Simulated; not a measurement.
# As2Cd2, PBE: a self-consistent calculation at fixed positions

Program: an electronic-structure code (development build), plane waves with its own PAW datasets. The cell is a known structure type with other elements put in, then strained and with its atoms displaced. It was generated, and needn't be a real material.

## Input

Lengths are in Å, energies in eV and positions fractional. Keys for the starting density, mixing and convergence are left out.

```yaml
crystal:
  lattice:
    - [4.540643, 0.010004, 0.039351]
    - [0.010004, 4.480857, -0.107512]
    - [0.02928, -0.079997, 3.262444]
  atoms:
    - { symbol: As, position: [0.978062, 0.501507, 0.491929] }
    - { symbol: As, position: [0.453579, 0.999874, 0.519126] }
    - { symbol: Cd, position: [0.075167, 0.989026, 0.010786] }
    - { symbol: Cd, position: [0.482851, 0.484684, 0.009362] }
kpoints:
  mp_grid: { grid: [4, 4, 6], shift: [0.0, 0.0, 0.5] }
magnetization:
  spin_polarized: false
scf:
  occupations: { method: fermi_dirac }
  lower_state_search: "off"
hamiltonian:
  pseudopotentials: { kind: paw }
  xc: pbe
basis:
  ecutwfc: 420
```

## Result

- Free energy: -26217.5244 eV per cell, -6554.3811 eV per atom (its zero depends on the PAW datasets)
- Energy extrapolated to zero smearing: -26217.5044 eV per cell
- Valence electrons: 70
- k-points at the start of the run: 48
- Spin: not polarised

Electrons near each atom are the smooth valence density's integral over a sphere (radii in Å: As 1.40, Cd 1.40). The spheres may overlap, only waves up to 11 Å⁻¹ are summed, and the values aren't ionic charges.

| Atom | Electrons |
|---|---|
| As 1 | 14.12 |
| As 2 | 14.40 |
| Cd 3 | 19.19 |
| Cd 4 | 18.99 |

Long-wave Fourier components of the smooth valence density, as its integral over the cell times exp(-iG·r), in electrons:

| h k l | d, Å | Re | Im |
|---|---|---|---|
| 1 0 0 | 4.540 | -1.33 | -11.1 |
| 0 1 0 | 4.477 | 0.04 | -0.32 |
| 0 0 1 | 3.259 | 7.17 | -1.06 |
| 1 1 0 | 3.196 | 6.16 | -7.03 |
| 1 -1 0 | 3.180 | 5.58 | -11.6 |
| 0 1 -1 | 2.698 | 0.05 | -1.92 |
| 1 0 1 | 2.670 | -1.71 | -7.12 |
| 1 0 -1 | 2.626 | -1.55 | -3.96 |
| 0 1 1 | 2.576 | 0.03 | 1.01 |
| 1 -1 1 | 2.331 | 36.1 | -3.75 |
| 1 1 -1 | 2.308 | 36.3 | 3.16 |
| 2 0 0 | 2.270 | 31.1 | 0.28 |
| 1 1 1 | 2.257 | 35.7 | -0.47 |
| 0 2 0 | 2.238 | 36.6 | 3.32 |

This state isn't known to be the ground state.
